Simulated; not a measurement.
# I2As6Cd4, PBE: a self-consistent calculation at fixed positions

Program: an electronic-structure code (development build), plane waves with its own PAW datasets. The cell is a crystal's, with a point defect. It was generated, and needn't be a real material.

## Input

Lengths are in Å, energies in eV and positions fractional. Keys for the starting density, mixing and convergence are left out.

```yaml
crystal:
  lattice:
    - [4.122375, 4.775202, -0.047467]
    - [4.09967, -4.755237, 0.093418]
    - [1.389759, 0.118239, -7.685666]
  atoms:
    - { symbol: I, position: [0.612078, 0.86016, 0.964422] }
    - { symbol: As, position: [0.871878, 0.615669, 0.465616] }
    - { symbol: Cd, position: [0.142856, 0.861934, 0.001025] }
    - { symbol: Cd, position: [0.848277, 0.138892, 0.497678] }
    - { symbol: Cd, position: [0.640609, 0.34355, 0.92361] }
    - { symbol: Cd, position: [0.347881, 0.629309, 0.416973] }
    - { symbol: I, position: [0.162756, 0.072487, 0.674519] }
    - { symbol: As, position: [0.08317, 0.163614, 0.189668] }
    - { symbol: As, position: [0.042126, 0.451114, 0.954407] }
    - { symbol: As, position: [0.462055, 0.041229, 0.451373] }
    - { symbol: As, position: [0.401578, 0.322333, 0.246754] }
    - { symbol: As, position: [0.313722, 0.413089, 0.738268] }
kpoints:
  mp_grid: { grid: [3, 3, 3], shift: [0.0, 0.0, 0.0] }
magnetization:
  spin_polarized: false
scf:
  occupations: { method: gaussian, width: 0.0934 }
hamiltonian:
  pseudopotentials: { kind: paw }
  xc: pbe
basis:
  ecutwfc: 420
```

## Result

- Free energy: -77176.1599 eV per cell, -6431.3467 eV per atom (its zero depends on the PAW datasets)
- Energy extrapolated to zero smearing: -77176.1567 eV per cell
- Valence electrons: 204
- k-points at the start of the run: 14
- Spin: not polarised

Electrons near each atom are the smooth valence density's integral over a sphere (radii in Å: I 1.40, As 1.40, Cd 1.40). The spheres may overlap, only waves up to 11 Å⁻¹ are summed, and the values aren't ionic charges.

| Atom | Electrons |
|---|---|
| I 1 | 15.11 |
| As 2 | 13.73 |
| Cd 3 | 18.82 |
| Cd 4 | 18.85 |
| Cd 5 | 18.73 |
| Cd 6 | 18.80 |
| I 7 | 15.38 |
| As 8 | 14.29 |
| As 9 | 14.22 |
| As 10 | 14.28 |
| As 11 | 14.37 |
| As 12 | 14.37 |

Long-wave Fourier components of the smooth valence density, as its integral over the cell times exp(-iG·r), in electrons:

| h k l | d, Å | Re | Im |
|---|---|---|---|
| 0 0 1 | 7.691 | -0.79 | -0.26 |
| 0 1 0 | 6.172 | 2.92 | -25.9 |
| 1 0 0 | 6.169 | 1.00 | -26.7 |
| 1 0 1 | 5.210 | 1.12 | 3.76 |
| 0 1 1 | 5.101 | -3.41 | 0.75 |
| 1 -1 0 | 4.764 | 5.85 | 2.05 |
| 0 1 -1 | 4.570 | -8.22 | 5.28 |
| 1 0 -1 | 4.493 | 9.29 | -4.50 |
| 1 -1 1 | 4.105 | 3.83 | -19.1 |
| 1 1 0 | 4.050 | 12.8 | 0.52 |
| 1 -1 -1 | 3.997 | -5.54 | -16.5 |
| 1 1 1 | 3.869 | 0.39 | -3.49 |
| 0 0 2 | 3.845 | 49.7 | 29.3 |
| 1 0 2 | 3.509 | -6.03 | 10.1 |

This state isn't known to be the ground state.
